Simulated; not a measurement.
# Se2Pd2Sb2, a composed functional: a self-consistent calculation at fixed positions

Program: an electronic-structure code (development build), plane waves with its own PAW datasets. The cell is a known structure type with other elements put in, at an estimated volume. It was generated, and needn't be a real material.

## Input

Lengths are in Å, energies in eV and positions fractional. Keys for the starting density, mixing and convergence are left out.

```yaml
crystal:
  lattice:
    - [3.943498, 0.0, 0.0]
    - [0.0, 3.943498, 0.0]
    - [0.0, 0.0, 8.203573]
  atoms:
    - { symbol: Se, position: [0.0, 0.0, 0.0] }
    - { symbol: Se, position: [0.5, 0.5, 0.0] }
    - { symbol: Pd, position: [0.5, 0.0, 0.6315] }
    - { symbol: Pd, position: [0.0, 0.5, 0.3685] }
    - { symbol: Sb, position: [0.5, 0.0, 0.2885] }
    - { symbol: Sb, position: [0.0, 0.5, 0.7115] }
kpoints:
  mp_grid: { grid: [5, 5, 3], shift: [0.5, 0.5, 0.5] }
magnetization:
  spin_polarized: false
scf:
  occupations: { method: gaussian, width: 0.0824 }
  lower_state_search: "off"
hamiltonian:
  pseudopotentials: { kind: paw }
  xc: { exchange: { rpbe: 0.79, rpw86: 0.21 }, correlation: pbe }
basis:
  ecutwfc: 420
```

## Result

- Free energy: -37941.3444 eV per cell, -6323.5574 eV per atom (its zero depends on the PAW datasets)
- Energy extrapolated to zero smearing: -37941.3403 eV per cell
- Valence electrons: 98
- k-points at the start of the run: 12
- Spin: not polarised

Electrons near each atom are the smooth valence density's integral over a sphere (radii in Å: Se 1.40, Pd 1.40, Sb 1.40). The spheres may overlap, only waves up to 11 Å⁻¹ are summed, and the values aren't ionic charges.

| Atom | Electrons |
|---|---|
| Se 1 | 14.86 |
| Se 2 | 14.86 |
| Pd 3 | 17.19 |
| Pd 4 | 17.19 |
| Sb 5 | 12.99 |
| Sb 6 | 12.99 |

Long-wave Fourier components of the smooth valence density, as its integral over the cell times exp(-iG·r), in electrons:

| h k l | d, Å | Re | Im |
|---|---|---|---|
| 0 0 1 | 8.204 | 0.58 | 0.00 |
| 0 0 2 | 4.102 | 3.83 | 0.00 |
| 0 1 1 | 3.554 | 0.00 | -0.13 |
| 0 1 -1 | 3.554 | 0.00 | 0.13 |
| 1 0 1 | 3.554 | 0.00 | 0.13 |
| 1 0 -1 | 3.554 | 0.00 | -0.13 |
| 0 1 2 | 2.843 | 0.00 | -14.4 |
| 0 1 -2 | 2.843 | 0.00 | 14.4 |
| 1 0 2 | 2.843 | 0.00 | 14.4 |
| 1 0 -2 | 2.843 | 0.00 | -14.4 |
| 1 1 0 | 2.788 | -17.7 | 0.00 |
| 1 -1 0 | 2.788 | -17.7 | 0.00 |
| 0 0 3 | 2.735 | 48.0 | 0.00 |
| 1 1 1 | 2.640 | 37.7 | 0.00 |

This state isn't known to be the ground state.
